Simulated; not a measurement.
# Ta2O5, PBE with spin-orbit coupling: a self-consistent calculation at fixed positions

Program: an electronic-structure code (development build), plane waves with its own PAW datasets. The cell is strained, with displaced atoms. It was generated, and needn't be a real material.

## Input

Lengths are in Å, energies in eV and positions fractional. Keys for the starting density, mixing and convergence are left out.

```yaml
crystal:
  lattice:
    - [2.63263685, 2.48196717, -0.0531952]
    - [2.56155425, -2.40292633, -0.07588097]
    - [1.95473114, 0.00081055, -5.6821837]
  atoms:
    - { symbol: Ta, position: [0.23544443, 0.21811328, 0.69572977] }
    - { symbol: Ta, position: [0.77632574, 0.78760323, 0.2712711] }
    - { symbol: O, position: [0.36498804, 0.01081848, 0.0748144] }
    - { symbol: O, position: [0.97462303, 0.66646412, 0.93840391] }
    - { symbol: O, position: [0.78637057, 0.42888378, 0.6842245] }
    - { symbol: O, position: [0.55913314, 0.22786191, 0.32818611] }
    - { symbol: O, position: [0.19681214, 0.77367258, 0.49563555] }
kpoints:
  mp_grid: { grid: [5, 5, 3], shift: [0.5, 0.0, 0.0] }
magnetization:
  noncollinear: true
  spin_orbit: true
scf:
  occupations: { method: fermi_dirac, width: 0.0388 }
hamiltonian:
  pseudopotentials: { kind: paw_fr }
  xc: pbe
basis:
  ecutwfc: 420
```

## Result

- Free energy: -22745.9848 eV per cell, -3249.4264 eV per atom (its zero depends on the PAW datasets)
- Energy extrapolated to zero smearing: -22745.9848 eV per cell
- Valence electrons: 56
- k-points at the start of the run: 38
- Spin: spinor wavefunctions, with every site's spin moment under 0.01 μB

Electrons near each atom are the smooth valence density's integral over a sphere (radii in Å: Ta 1.40, O 0.95). The spheres may overlap, only waves up to 11 Å⁻¹ are summed, and the values aren't ionic charges.

| Atom | Electrons |
|---|---|
| Ta 1 | 11.75 |
| Ta 2 | 11.81 |
| O 3 | 5.65 |
| O 4 | 5.67 |
| O 5 | 5.91 |
| O 6 | 5.95 |
| O 7 | 5.85 |

Long-wave Fourier components of the smooth valence density, as its integral over the cell times exp(-iG·r), in electrons:

| h k l | d, Å | Re | Im |
|---|---|---|---|
| 0 0 1 | 5.632 | -4.88 | -0.88 |
| 1 0 0 | 3.503 | 1.60 | -1.05 |
| 0 1 0 | 3.394 | 2.56 | 1.75 |
| 1 0 1 | 3.364 | 10.3 | 8.35 |
| 0 1 1 | 3.295 | 11.6 | -4.53 |
| 0 0 2 | 2.816 | -5.68 | -2.02 |
| 1 0 -1 | 2.695 | -5.54 | -6.16 |
| 0 1 -1 | 2.630 | -5.29 | 9.55 |
| 1 1 1 | 2.587 | 0.78 | -0.13 |
| 1 0 2 | 2.514 | -2.96 | -8.40 |
| 0 1 2 | 2.496 | -3.84 | 6.92 |
| 1 -1 0 | 2.442 | -1.52 | -14.9 |
| 1 1 0 | 2.434 | -8.72 | 1.50 |
| 1 1 2 | 2.275 | -4.08 | 3.32 |

This state isn't known to be the ground state.
